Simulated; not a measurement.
# Br6TeCs2, RPBE: a self-consistent calculation at fixed positions

Program: an electronic-structure code (development build), plane waves with its own PAW datasets. The cell matches entry 7222860 of the Crystallography Open Database, at 1.004 times its volume per atom.

## Input

Lengths are in Å, energies in eV and positions fractional. Keys for the starting density, mixing and convergence are left out.

```yaml
crystal:
  lattice:
    - [0.0, 5.44302613, 5.44302613]
    - [5.44302613, 0.0, 5.44302613]
    - [5.44302613, 5.44302613, 0.0]
  atoms:
    - { symbol: Br, position: [0.7514, 0.2486, 0.2486] }
    - { symbol: Br, position: [0.2486, 0.7514, 0.2486] }
    - { symbol: Br, position: [0.2486, 0.7514, 0.7514] }
    - { symbol: Br, position: [0.7514, 0.2486, 0.7514] }
    - { symbol: Br, position: [0.2486, 0.2486, 0.7514] }
    - { symbol: Br, position: [0.7514, 0.7514, 0.2486] }
    - { symbol: Te, position: [0.0, 0.0, 0.0] }
    - { symbol: Cs, position: [0.25, 0.25, 0.25] }
    - { symbol: Cs, position: [0.75, 0.75, 0.75] }
kpoints:
  mp_grid: { grid: [3, 3, 3], shift: [0.0, 0.0, 0.0] }
magnetization:
  spin_polarized: false
scf:
  occupations: { method: fermi_dirac, width: 0.0231 }
hamiltonian:
  pseudopotentials: { kind: paw }
  xc: rpbe
basis:
  ecutwfc: 420
```

## Result

- Free energy: -35095.9863 eV per cell, -3899.5540 eV per atom (its zero depends on the PAW datasets)
- Energy extrapolated to zero smearing: -35095.9863 eV per cell
- Valence electrons: 76
- k-points at the start of the run: 4
- Spin: not polarised

Electrons near each atom are the smooth valence density's integral over a sphere (radii in Å: Br 1.40, Te 1.40, Cs 1.40). The spheres may overlap, only waves up to 11 Å⁻¹ are summed, and the values aren't ionic charges.

| Atom | Electrons |
|---|---|
| Br 1 | 6.08 |
| Br 2 | 6.08 |
| Br 3 | 6.08 |
| Br 4 | 6.08 |
| Br 5 | 6.08 |
| Br 6 | 6.08 |
| Te 7 | 13.83 |
| Cs 8 | 6.70 |
| Cs 9 | 6.70 |

Long-wave Fourier components of the smooth valence density, as its integral over the cell times exp(-iG·r), in electrons:

| h k l | d, Å | Re | Im |
|---|---|---|---|
| 0 0 1 | 6.285 | 13.9 | 0.00 |
| 0 1 0 | 6.285 | 13.9 | 0.00 |
| 1 0 0 | 6.285 | 13.9 | 0.00 |
| 1 1 1 | 6.285 | 13.9 | 0.00 |
| 0 1 1 | 5.443 | 11.4 | 0.00 |
| 1 0 1 | 5.443 | 11.4 | 0.00 |
| 1 1 0 | 5.443 | 11.4 | 0.00 |
| 0 1 -1 | 3.849 | 11.6 | 0.00 |
| 1 0 -1 | 3.849 | 11.6 | 0.00 |
| 1 1 2 | 3.849 | 11.6 | 0.00 |
| 1 2 1 | 3.849 | 11.6 | 0.00 |
| 1 -1 0 | 3.849 | 11.6 | 0.00 |
| 2 1 1 | 3.849 | 11.6 | 0.00 |
| 0 1 2 | 3.282 | 9.84 | 0.00 |

This state isn't known to be the ground state.
